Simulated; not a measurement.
# Cl6K2Sc, r2SCAN: a self-consistent calculation at fixed positions

Program: an electronic-structure code (development build), plane waves with its own PAW datasets. The cell is a known structure type with other elements put in, then strained and with its atoms displaced. It was generated, and needn't be a real material.

## Input

Lengths are in Å, energies in eV and positions fractional. Keys for the starting density, mixing and convergence are left out.

```yaml
crystal:
  lattice:
    - [-0.058951, 4.954349, 5.028897]
    - [5.11628, -0.178651, 5.148597]
    - [5.059657, 5.017426, -0.122028]
  atoms:
    - { symbol: Cl, position: [0.779636, 0.229836, 0.243352] }
    - { symbol: Cl, position: [0.218252, 0.754942, 0.248276] }
    - { symbol: Cl, position: [0.213538, 0.765374, 0.771949] }
    - { symbol: Cl, position: [0.769409, 0.22138, 0.78105] }
    - { symbol: Cl, position: [0.259663, 0.240664, 0.744442] }
    - { symbol: Cl, position: [0.723209, 0.806131, 0.237294] }
    - { symbol: K, position: [0.243831, 0.252239, 0.225999] }
    - { symbol: K, position: [0.74607, 0.740761, 0.760248] }
    - { symbol: Sc, position: [0.992975, 0.003841, 0.996463] }
kpoints:
  mp_grid: { grid: [3, 3, 3], shift: [0.0, 0.5, 0.5] }
magnetization:
  spin_polarized: false
scf:
  occupations: { method: fermi_dirac, width: 0.0835 }
  lower_state_search: "off"
hamiltonian:
  pseudopotentials: { kind: paw }
  xc: r2scan
basis:
  ecutwfc: 500
```

## Result

- Free energy: -11744.4065 eV per cell, -1304.9341 eV per atom (its zero depends on the PAW datasets)
- Energy extrapolated to zero smearing: -11744.3022 eV per cell
- Valence electrons: 71
- k-points at the start of the run: 14
- Spin: not polarised

Electrons near each atom are the smooth valence density's integral over a sphere (radii in Å: Cl 1.28, K 1.40, Sc 1.40). The spheres may overlap, only waves up to 11 Å⁻¹ are summed, and the values aren't ionic charges.

| Atom | Electrons |
|---|---|
| Cl 1 | 6.20 |
| Cl 2 | 6.19 |
| Cl 3 | 6.22 |
| Cl 4 | 6.28 |
| Cl 5 | 6.16 |
| Cl 6 | 6.20 |
| K 7 | 7.77 |
| K 8 | 7.77 |
| Sc 9 | 9.88 |

Long-wave Fourier components of the smooth valence density, as its integral over the cell times exp(-iG·r), in electrons:

| h k l | d, Å | Re | Im |
|---|---|---|---|
| 0 1 0 | 6.041 | 13.6 | -0.48 |
| 0 0 1 | 5.952 | 13.2 | 0.11 |
| 1 0 0 | 5.856 | 12.1 | 0.43 |
| 1 1 1 | 5.765 | 10.4 | 0.27 |
| 1 1 0 | 5.145 | 5.89 | 2.15 |
| 0 1 1 | 5.117 | 5.98 | -1.75 |
| 1 0 1 | 5.070 | 6.19 | 1.05 |
| 0 1 -1 | 3.700 | 10.7 | 0.29 |
| 1 -1 0 | 3.643 | 10.1 | 2.55 |
| 1 0 -1 | 3.630 | 10.3 | 0.62 |
| 1 2 1 | 3.626 | 10.4 | 3.88 |
| 1 1 2 | 3.561 | 9.95 | 3.36 |
| 2 1 1 | 3.529 | 9.99 | 1.53 |
| 1 2 0 | 3.144 | 5.49 | 0.65 |

This state isn't known to be the ground state.
